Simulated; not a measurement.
# Sb2Na2Ti2OCoPrNi3, r2SCAN: a self-consistent calculation at fixed positions

Program: an electronic-structure code (development build), plane waves with its own PAW datasets. The cell is a stack of two films. It was generated, and needn't be a real material.

## Input

Lengths are in Å, energies in eV and positions fractional. Keys for the starting density, mixing and convergence are left out.

```yaml
crystal:
  lattice:
    - [4.118391, 0.006142, 0.005087]
    - [0.006142, 4.099176, 0.006456]
    - [0.016156, 0.020504, 13.084522]
  atoms:
    - { symbol: Sb, position: [0.536329, 0.473288, 0.568413] }
    - { symbol: Sb, position: [0.035945, 0.964289, 0.237049] }
    - { symbol: Na, position: [0.558392, 0.484626, 0.311188] }
    - { symbol: Na, position: [0.035001, 0.97534, 0.488439] }
    - { symbol: Ti, position: [0.547397, 0.982145, 0.076034] }
    - { symbol: Ti, position: [0.031263, 0.471351, 0.075962] }
    - { symbol: O, position: [0.551858, 0.453699, 0.078456] }
    - { symbol: Co, position: [0.643875, 0.298725, 0.729667] }
    - { symbol: Pr, position: [0.104463, 0.806051, 0.879624] }
    - { symbol: Ni, position: [0.136175, 0.313079, 0.727586] }
    - { symbol: Ni, position: [0.626635, 0.8017, 0.729026] }
    - { symbol: Ni, position: [0.617741, 0.319822, 0.877888] }
kpoints:
  mp_grid: { grid: [5, 5, 2], shift: [0.5, 0.5, 0.5] }
magnetization:
  spin_polarized: false
scf:
  occupations: { method: fermi_dirac }
  lower_state_search: standard
hamiltonian:
  pseudopotentials: { kind: paw }
  xc: r2scan
basis:
  ecutwfc: 500
```

## Result

- Free energy: -51167.4003 eV per cell, -4263.9500 eV per atom (its zero depends on the PAW datasets)
- Energy extrapolated to zero smearing: -51167.1007 eV per cell
- Valence electrons: 162
- k-points at the start of the run: 25
- Spin: not polarised

Electrons near each atom are the smooth valence density's integral over a sphere (radii in Å: Sb 1.40, Na 1.40, Ti 1.40, O 0.95, Co 1.39, Pr 1.40, Ni 1.38). The spheres may overlap, only waves up to 11 Å⁻¹ are summed, and the values aren't ionic charges.

| Atom | Electrons |
|---|---|
| Sb 1 | 13.31 |
| Sb 2 | 13.26 |
| Na 3 | 8.29 |
| Na 4 | 8.30 |
| Ti 5 | 11.06 |
| Ti 6 | 11.05 |
| O 7 | 5.77 |
| Co 8 | 18.57 |
| Pr 9 | 10.52 |
| Ni 10 | 18.09 |
| Ni 11 | 18.21 |
| Ni 12 | 18.03 |

Long-wave Fourier components of the smooth valence density, as its integral over the cell times exp(-iG·r), in electrons:

| h k l | d, Å | Re | Im |
|---|---|---|---|
| 0 0 1 | 13.084 | 16.5 | 41.8 |
| 0 0 2 | 6.542 | -33.5 | -12.9 |
| 0 0 3 | 4.362 | -1.37 | -23.9 |
| 1 0 0 | 4.118 | -18.7 | 19.7 |
| 0 1 0 | 4.099 | -13.9 | -20.7 |
| 1 0 1 | 3.931 | -14.9 | -16.8 |
| 1 0 -1 | 3.926 | 13.7 | 23.0 |
| 0 1 1 | 3.915 | 19.2 | -18.1 |
| 0 1 -1 | 3.908 | -19.2 | 10.6 |
| 1 0 2 | 3.489 | 0.30 | -5.47 |
| 1 0 -2 | 3.481 | 3.54 | -10.5 |
| 0 1 2 | 3.478 | -0.45 | 12.4 |
| 0 1 -2 | 3.469 | -3.07 | 5.90 |
| 0 0 4 | 3.271 | 23.0 | -7.42 |

This state isn't known to be the ground state.
